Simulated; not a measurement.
# Sr4N2Br2, PBE: a self-consistent calculation at fixed positions

Program: an electronic-structure code (development build), plane waves with its own PAW datasets. The cell is strained, with displaced atoms. It was generated, and needn't be a real material.

## Input

Lengths are in Å, energies in eV and positions fractional. Keys for the starting density, mixing and convergence are left out.

```yaml
crystal:
  lattice:
    - [5.97497, 3.401373, -0.054446]
    - [-1.997419, 3.411354, 0.028444]
    - [-0.073839, -2.256064, 7.234513]
  atoms:
    - { symbol: Sr, position: [0.127275, 0.345875, 0.68289] }
    - { symbol: Sr, position: [0.609953, 0.861135, 0.697496] }
    - { symbol: Sr, position: [0.401078, 0.171278, 0.30145] }
    - { symbol: Sr, position: [0.906125, 0.657622, 0.286374] }
    - { symbol: "N", position: [0.240261, 0.759255, 0.510006] }
    - { symbol: "N", position: [0.750151, 0.276042, 0.518667] }
    - { symbol: Br, position: [0.996751, 0.034128, 0.997337] }
    - { symbol: Br, position: [0.498527, 0.527977, 0.0178] }
kpoints:
  mp_grid: { grid: [3, 5, 3], shift: [0.0, 0.5, 0.5] }
magnetization:
  spin_polarized: false
scf:
  occupations: { method: gaussian, width: 0.195 }
  lower_state_search: "off"
hamiltonian:
  pseudopotentials: { kind: paw }
  xc: pbe
basis:
  ecutwfc: 420
```

## Result

- Free energy: -20520.9264 eV per cell, -2565.1158 eV per atom (its zero depends on the PAW datasets)
- Energy extrapolated to zero smearing: -20520.9264 eV per cell
- Valence electrons: 64
- k-points at the start of the run: 23
- Spin: not polarised

Electrons near each atom are the smooth valence density's integral over a sphere (radii in Å: Sr 1.40, N 1.02, Br 1.40). The spheres may overlap, only waves up to 11 Å⁻¹ are summed, and the values aren't ionic charges.

| Atom | Electrons |
|---|---|
| Sr 1 | 8.14 |
| Sr 2 | 8.11 |
| Sr 3 | 8.10 |
| Sr 4 | 8.09 |
| N 5 | 4.65 |
| N 6 | 4.59 |
| Br 7 | 6.17 |
| Br 8 | 6.18 |

Long-wave Fourier components of the smooth valence density, as the integral over the cell of the density times exp(-iG·r), in electrons:

| h k l | d, Å | Re | Im |
|---|---|---|---|
| 0 0 1 | 7.238 | -8.75 | -0.19 |
| 1 0 0 | 6.773 | -0.13 | -0.78 |
| 1 0 -1 | 5.432 | -0.04 | 1.41 |
| 1 0 1 | 4.570 | 0.01 | 0.83 |
| 0 1 0 | 3.827 | -0.47 | -0.71 |
| 0 1 -1 | 3.799 | 0.05 | -0.68 |
| 0 0 2 | 3.619 | -2.10 | -4.04 |
| 1 0 -2 | 3.447 | 0.40 | -0.31 |
| 1 -1 0 | 3.413 | 0.85 | 0.32 |
| 2 0 0 | 3.386 | 3.74 | -0.87 |
| 1 1 -1 | 3.365 | -0.45 | -1.10 |
| 2 0 -1 | 3.292 | -5.71 | 5.53 |
| 1 -1 1 | 3.264 | -5.71 | 0.74 |
| 1 1 0 | 3.256 | -5.29 | 0.64 |

This state isn't known to be the ground state.
